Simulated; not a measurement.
# In2IO4Lu, PBEsol: a self-consistent calculation at fixed positions

Program: an electronic-structure code (development build), plane waves with its own PAW datasets. The cell is a known structure type with other elements put in, at an estimated volume. It was generated, and needn't be a real material.

## Input

Lengths are in Å, energies in eV and positions fractional. Keys for the starting density, mixing and convergence are left out.

```yaml
crystal:
  lattice:
    - [3.732141, 0.0, 0.0]
    - [0.0, 3.732141, 0.0]
    - [0.0, 0.0, 9.200955]
  atoms:
    - { symbol: In, position: [0.5, 0.5, 0.7428] }
    - { symbol: In, position: [0.5, 0.5, 0.2572] }
    - { symbol: I, position: [0.0, 0.0, 0.5] }
    - { symbol: O, position: [0.5, 0.0, 0.86] }
    - { symbol: O, position: [0.0, 0.5, 0.86] }
    - { symbol: O, position: [0.5, 0.0, 0.14] }
    - { symbol: O, position: [0.0, 0.5, 0.14] }
    - { symbol: Lu, position: [0.0, 0.0, 0.0] }
kpoints:
  mp_grid: { grid: [5, 5, 2], shift: [0.5, 0.5, 0.0] }
magnetization:
  spin_polarized: false
scf:
  occupations: { method: fermi_dirac, width: 0.0259 }
  lower_state_search: "off"
hamiltonian:
  pseudopotentials: { kind: paw }
  xc: pbesol
basis:
  ecutwfc: 420
```

## Result

- Free energy: -35341.5325 eV per cell, -4417.6916 eV per atom (its zero depends on the PAW datasets)
- Energy extrapolated to zero smearing: -35341.5300 eV per cell
- Valence electrons: 92
- k-points at the start of the run: 12
- Spin: not polarised

Electrons near each atom are the smooth valence density's integral over a sphere (radii in Å: In 1.40, I 1.40, O 0.95, Lu 1.40). The spheres may overlap, only waves up to 11 Å⁻¹ are summed, and the values aren't ionic charges.

| Atom | Electrons |
|---|---|
| In 1 | 11.51 |
| In 2 | 11.51 |
| I 3 | 15.06 |
| O 4 | 5.69 |
| O 5 | 5.69 |
| O 6 | 5.69 |
| O 7 | 5.69 |
| Lu 8 | 23.20 |

Long-wave Fourier components of the smooth valence density, as its integral over the cell times exp(-iG·r), in electrons:

| h k l | d, Å | Re | Im |
|---|---|---|---|
| 0 0 1 | 9.201 | 21.7 | 0.00 |
| 0 0 2 | 4.601 | 10.2 | 0.00 |
| 0 1 0 | 3.732 | 13.6 | 0.00 |
| 1 0 0 | 3.732 | 13.6 | 0.00 |
| 0 1 1 | 3.458 | 8.06 | 0.00 |
| 0 1 -1 | 3.458 | 8.06 | 0.00 |
| 1 0 1 | 3.458 | 8.06 | 0.00 |
| 1 0 -1 | 3.458 | 8.06 | 0.00 |
| 0 0 3 | 3.067 | -7.02 | 0.00 |
| 0 1 2 | 2.898 | 41.2 | 0.00 |
| 0 1 -2 | 2.898 | 41.2 | 0.00 |
| 1 0 2 | 2.898 | 41.2 | 0.00 |
| 1 0 -2 | 2.898 | 41.2 | 0.00 |
| 1 1 0 | 2.639 | 21.7 | 0.00 |

This state isn't known to be the ground state.
